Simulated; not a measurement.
# SnSe3SCu2Hg, PBE +U: a self-consistent calculation at fixed positions

Program: an electronic-structure code (development build), plane waves with its own PAW datasets. The cell is a crystal's, with a point defect. It was generated, and needn't be a real material.

## Input

Lengths are in Å, energies in eV and positions fractional. Keys for the starting density, mixing and convergence are left out.

```yaml
crystal:
  lattice:
    - [-0.070895, 5.680958, -0.205716]
    - [5.705902, -0.070895, -0.1393]
    - [2.95394, 3.006518, -5.968931]
  atoms:
    - { symbol: Sn, position: [0.433005, 0.466887, 0.994677] }
    - { symbol: Se, position: [0.36927, 0.392859, 0.727328] }
    - { symbol: Se, position: [0.593789, 0.150874, 0.282511] }
    - { symbol: Se, position: [0.863433, 0.937225, 0.697545] }
    - { symbol: S, position: [0.142988, 0.713579, 0.219758] }
    - { symbol: Cu, position: [0.744368, 0.261823, 0.498204], spin: 1, spin_axis: [0.38391, -0.42041, 0.82211] }
    - { symbol: Cu, position: [0.29917, 0.801337, 0.427711], spin: 1, spin_axis: [0.59281, -0.1564, 0.79001] }
    - { symbol: Hg, position: [0.016951, 0.984768, 0.02932] }
kpoints:
  mp_grid: { grid: [4, 4, 3], shift: [0.0, 0.5, 0.0] }
magnetization:
  noncollinear: true
  spin_orbit: false
scf:
  occupations: { method: fermi_dirac }
hamiltonian:
  pseudopotentials: { kind: paw }
  xc: pbe
  hubbard:
    projectors: all-electron-ortho-atomic
    sites: [{ species: Cu, l: d, u_eff: 5.73 }]
basis:
  ecutwfc: 420
```

## Result

- Free energy: -50394.4347 eV per cell, -6299.3043 eV per atom (its zero depends on the PAW datasets)
- Energy extrapolated to zero smearing: -50394.4238 eV per cell
- Valence electrons: 126
- k-points at the start of the run: 48
- Spin: spinor wavefunctions, with every site's spin moment under 0.01 μB

Electrons near each atom are the smooth valence density's integral over a sphere (radii in Å: Sn 1.40, Se 1.40, S 1.32, Cu 1.40, Hg 1.40). The spheres may overlap, only waves up to 11 Å⁻¹ are summed, and the values aren't ionic charges.

| Atom | Electrons |
|---|---|
| Sn 1 | 12.25 |
| Se 2 | 15.31 |
| Se 3 | 15.25 |
| Se 4 | 15.07 |
| S 5 | 5.92 |
| Cu 6 | 18.76 |
| Cu 7 | 18.80 |
| Hg 8 | 19.06 |

Eigenvalues of the Hubbard occupation matrices (spin and orbital together):

- Cu 6 3d: 0.97 0.97 0.98 0.98 0.99 0.99 0.99 0.99 0.99 0.99
- Cu 7 3d: 0.98 0.98 0.98 0.98 0.99 0.99 0.99 0.99 0.99 0.99

Long-wave Fourier components of the smooth valence density, as its integral over the cell times exp(-iG·r), in electrons:

| h k l | d, Å | Re | Im |
|---|---|---|---|
| 0 0 1 | 5.780 | -13.2 | -1.71 |
| 1 0 1 | 5.241 | 9.66 | -6.33 |
| 0 1 1 | 5.215 | 1.57 | -6.87 |
| 0 1 0 | 5.015 | 18.8 | -11.5 |
| 1 0 0 | 4.951 | -8.36 | -0.89 |
| 1 -1 0 | 4.076 | 0.69 | -1.50 |
| 1 1 1 | 3.965 | -19.1 | 1.59 |
| 1 1 2 | 3.407 | 50.9 | -32.1 |
| 1 -1 1 | 3.357 | 34.6 | 39.2 |
| 1 -1 -1 | 3.305 | 59.4 | -39.3 |
| 1 0 2 | 3.299 | 20.2 | -17.0 |
| 0 1 2 | 3.268 | -4.36 | -0.29 |
| 1 1 0 | 3.148 | 52.3 | 30.6 |
| 0 1 -1 | 3.122 | -5.22 | 12.9 |

This state isn't known to be the ground state.
